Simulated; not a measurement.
# BrBi2O4Yb, PBE +U: a self-consistent calculation at fixed positions

Program: an electronic-structure code (development build), plane waves with its own PAW datasets. The cell is a slab in vacuum. It was generated, and needn't be a real material.

## Input

Lengths are in Å, energies in eV and positions fractional. Keys for the starting density, mixing and convergence are left out.

```yaml
crystal:
  lattice:
    - [9.694976, 0.0, 0.0]
    - [-0.020678, -3.762039, 0.0]
    - [0.0, 0.0, 13.817474]
  atoms:
    - { symbol: Br, position: [0.459738, 0.00328, 0.079832] }
    - { symbol: Bi, position: [0.724415, 0.517236, 0.009414] }
    - { symbol: Bi, position: [0.194784, 0.471794, 0.151113] }
    - { symbol: O, position: [0.831046, 0.996396, 0.044229] }
    - { symbol: O, position: [0.757889, 0.502087, 0.16636] }
    - { symbol: O, position: [0.081674, 0.993166, 0.122376] }
    - { symbol: O, position: [0.017503, 0.4778, 0.242724] }
    - { symbol: Yb, position: [0.890349, 0.984131, 0.206976], spin: 1, spin_axis: [0.65642, -0.64261, -0.39518] }
kpoints:
  mp_grid: { grid: [2, 5, 1], shift: [0.0, 0.0, 0.0] }
magnetization:
  noncollinear: true
  spin_orbit: false
scf:
  occupations: { method: fermi_dirac }
hamiltonian:
  pseudopotentials: { kind: paw }
  xc: pbe
  hubbard:
    projectors: all-electron-ortho-atomic
    sites: [{ species: Yb, l: f, u: 4.95, j: 0.42 }]
basis:
  ecutwfc: 420
```

## Result

- Free energy: -43641.4847 eV per cell, -5455.1856 eV per atom (its zero depends on the PAW datasets)
- Energy extrapolated to zero smearing: -43641.4811 eV per cell
- Valence electrons: 85
- k-points at the start of the run: 10
- Spin: spinor wavefunctions
- Total spin moment of the cell: about (0.7, -0.6, -0.4) μB

Electrons near each atom are the smooth valence density's integral over a sphere (radii in Å: Br 1.40, Bi 1.40, O 0.95, Yb 1.40). The spheres may overlap, only waves up to 11 Å⁻¹ are summed, and the values aren't ionic charges. The spin moments are the program's own, under a smooth weight round each atom that overlaps its neighbours', so an atom can show some of a neighbour's spin and they needn't add up to the total.

| Atom | Electrons | Spin moment (x, y, z), μB |
|---|---|---|
| Br 1 | 6.03 | 0.00, 0.00, 0.00 |
| Bi 2 | 12.72 | 0.00, 0.00, 0.00 |
| Bi 3 | 12.74 | 0.00, 0.00, 0.00 |
| O 4 | 5.63 | 0.01, -0.01, -0.01 |
| O 5 | 5.60 | 0.04, -0.04, -0.02 |
| O 6 | 5.65 | 0.01, -0.01, -0.01 |
| O 7 | 5.65 | 0.03, -0.03, -0.01 |
| Yb 8 | 22.00 | 0.56, -0.55, -0.34 |

Eigenvalues of the Hubbard occupation matrices (spin and orbital together):

- Yb 8 4f: 0.14 1.00 1.00 1.00 1.00 1.00 1.00 1.00 1.00 1.00 1.00 1.00 1.00 1.00

Long-wave Fourier components of the smooth valence density, as its integral over the cell times exp(-iG·r), in electrons:

| h k l | d, Å | Re | Im |
|---|---|---|---|
| 0 0 1 | 13.818 | 48.3 | -55.3 |
| 1 0 0 | 9.695 | 27.9 | 20.9 |
| 1 0 1 | 7.936 | 13.9 | -13.5 |
| 1 0 -1 | 7.936 | -0.85 | 41.5 |
| 0 0 2 | 6.909 | -10.3 | -44.5 |
| 1 0 2 | 5.626 | -21.9 | -9.37 |
| 1 0 -2 | 5.626 | -24.4 | 19.5 |
| 2 0 0 | 4.847 | -10.7 | 10.7 |
| 0 0 3 | 4.606 | -20.0 | 1.05 |
| 2 0 1 | 4.574 | -2.45 | 0.97 |
| 2 0 -1 | 4.574 | -24.6 | 1.53 |
| 1 0 3 | 4.160 | -26.6 | 23.5 |
| 1 0 -3 | 4.160 | -9.72 | -3.82 |
| 2 0 2 | 3.968 | -9.52 | -4.81 |

This state isn't known to be the ground state.
